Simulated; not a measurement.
# GeAg2S4Ba, r2SCAN: a self-consistent calculation at fixed positions

Program: an electronic-structure code (development build), plane waves with its own PAW datasets. The cell matches entry 7209358 of the Crystallography Open Database, at 1.003 times its volume per atom.

## Input

Lengths are in Å, energies in eV and positions fractional. Keys for the starting density, mixing and convergence are left out.

```yaml
crystal:
  lattice:
    - [-3.417557, 3.417557, 4.012676]
    - [3.417557, -3.417557, 4.012676]
    - [3.417557, 3.417557, -4.012676]
  atoms:
    - { symbol: Ge, position: [0.5, 0.5, 0.0] }
    - { symbol: Ag, position: [0.75, 0.25, 0.5] }
    - { symbol: Ag, position: [0.25, 0.75, 0.5] }
    - { symbol: S, position: [0.5323, 0.5323, 0.3766] }
    - { symbol: S, position: [0.4677, 0.8443, 0.0] }
    - { symbol: S, position: [0.1557, 0.1557, 0.6234] }
    - { symbol: S, position: [0.8443, 0.4677, 0.0] }
    - { symbol: Ba, position: [0.0, 0.0, 0.0] }
kpoints:
  mp_grid: { grid: [4, 4, 4], shift: [0.0, 0.0, 0.0] }
magnetization:
  spin_polarized: false
scf:
  occupations: { method: fermi_dirac }
  lower_state_search: "off"
hamiltonian:
  pseudopotentials: { kind: paw }
  xc: r2scan
basis:
  ecutwfc: 500
```

## Result

- Free energy: -29105.9641 eV per cell, -3638.2455 eV per atom (its zero depends on the PAW datasets)
- Energy extrapolated to zero smearing: -29105.9640 eV per cell
- Valence electrons: 86
- k-points at the start of the run: 13
- Spin: not polarised

Electrons near each atom are the smooth valence density's integral over a sphere (radii in Å: Ge 1.40, Ag 1.40, S 1.32, Ba 1.40). The spheres may overlap, only waves up to 11 Å⁻¹ are summed, and the values aren't ionic charges.

| Atom | Electrons |
|---|---|
| Ge 1 | 13.40 |
| Ag 2 | 17.98 |
| Ag 3 | 17.98 |
| S 4 | 5.43 |
| S 5 | 5.43 |
| S 6 | 5.43 |
| S 7 | 5.43 |
| Ba 8 | 7.32 |

Long-wave Fourier components of the smooth valence density, as its integral over the cell times exp(-iG·r), in electrons:

| h k l | d, Å | Re | Im |
|---|---|---|---|
| 0 1 0 | 5.204 | -9.27 | 0.00 |
| 0 1 -1 | 5.204 | -9.27 | 0.00 |
| 1 0 0 | 5.204 | -9.27 | 0.00 |
| 1 0 -1 | 5.204 | -9.27 | 0.00 |
| 0 0 1 | 4.833 | -11.6 | 0.00 |
| 1 -1 0 | 4.833 | -11.6 | 0.00 |
| 1 1 -1 | 4.013 | -19.5 | 0.00 |
| 1 -1 1 | 3.418 | 32.7 | 0.00 |
| 1 -1 -1 | 3.418 | 32.7 | 0.00 |
| 0 2 -1 | 3.087 | 38.5 | 8.82 |
| 1 1 0 | 3.087 | 38.5 | -8.82 |
| 1 1 -2 | 3.087 | 38.5 | -8.82 |
| 2 0 -1 | 3.087 | 38.5 | 8.82 |
| 2 -1 -1 | 2.857 | -4.73 | -5.33 |

This state isn't known to be the ground state.
